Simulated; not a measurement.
# Ru2Te4, r2SCAN: a self-consistent calculation at fixed positions

Program: an electronic-structure code (development build), plane waves with its own PAW datasets. The cell matches entry 1528256 of the Crystallography Open Database, at 1.036 times its volume per atom.

## Input

Lengths are in Å, energies in eV and positions fractional. Keys for the starting density, mixing and convergence are left out.

```yaml
crystal:
  lattice:
    - [5.35349333, 0.0, 0.0]
    - [0.0, 6.47933049, 0.0]
    - [0.0, 0.0, 4.05880082]
  atoms:
    - { symbol: Ru, position: [0.0, 0.0, 0.0] }
    - { symbol: Ru, position: [0.5, 0.5, 0.5] }
    - { symbol: Te, position: [0.2181, 0.3676, 0.0] }
    - { symbol: Te, position: [0.7819, 0.6324, 0.0] }
    - { symbol: Te, position: [0.7181, 0.1324, 0.5] }
    - { symbol: Te, position: [0.2819, 0.8676, 0.5] }
kpoints:
  mp_grid: { grid: [4, 3, 5], shift: [0.5, 0.5, 0.5] }
magnetization:
  spin_polarized: false
scf:
  occupations: { method: methfessel_paxton, width: 0.1686 }
  lower_state_search: "off"
hamiltonian:
  pseudopotentials: { kind: paw }
  xc: r2scan
basis:
  ecutwfc: 500
```

## Result

- Free energy: -39763.0809 eV per cell, -6627.1801 eV per atom (its zero depends on the PAW datasets)
- Energy extrapolated to zero smearing: -39763.0809 eV per cell
- Valence electrons: 96
- k-points at the start of the run: 12
- Spin: not polarised

Electrons near each atom are the smooth valence density's integral over a sphere (radii in Å: Ru 1.40, Te 1.40). The spheres may overlap, only waves up to 11 Å⁻¹ are summed, and the values aren't ionic charges.

| Atom | Electrons |
|---|---|
| Ru 1 | 15.28 |
| Ru 2 | 15.28 |
| Te 3 | 14.17 |
| Te 4 | 14.17 |
| Te 5 | 14.17 |
| Te 6 | 14.17 |

Long-wave Fourier components of the smooth valence density, as its integral over the cell times exp(-iG·r), in electrons:

| h k l | d, Å | Re | Im |
|---|---|---|---|
| 1 1 0 | 4.127 | 18.0 | 0.00 |
| 1 -1 0 | 4.127 | 18.0 | 0.00 |
| 0 1 1 | 3.440 | -6.35 | 0.00 |
| 0 1 -1 | 3.440 | -6.35 | 0.00 |
| 0 2 0 | 3.240 | 17.1 | 0.00 |
| 1 0 1 | 3.234 | 28.6 | 0.00 |
| 1 0 -1 | 3.234 | 28.6 | 0.00 |
| 1 1 1 | 2.894 | -26.2 | 0.00 |
| 1 1 -1 | 2.894 | -26.2 | 0.00 |
| 1 -1 1 | 2.894 | 26.2 | 0.00 |
| 1 -1 -1 | 2.894 | 26.2 | 0.00 |
| 1 2 0 | 2.772 | 34.0 | 0.00 |
| 1 -2 0 | 2.772 | -34.0 | 0.00 |
| 2 0 0 | 2.677 | -13.9 | 0.00 |

This state isn't known to be the ground state.
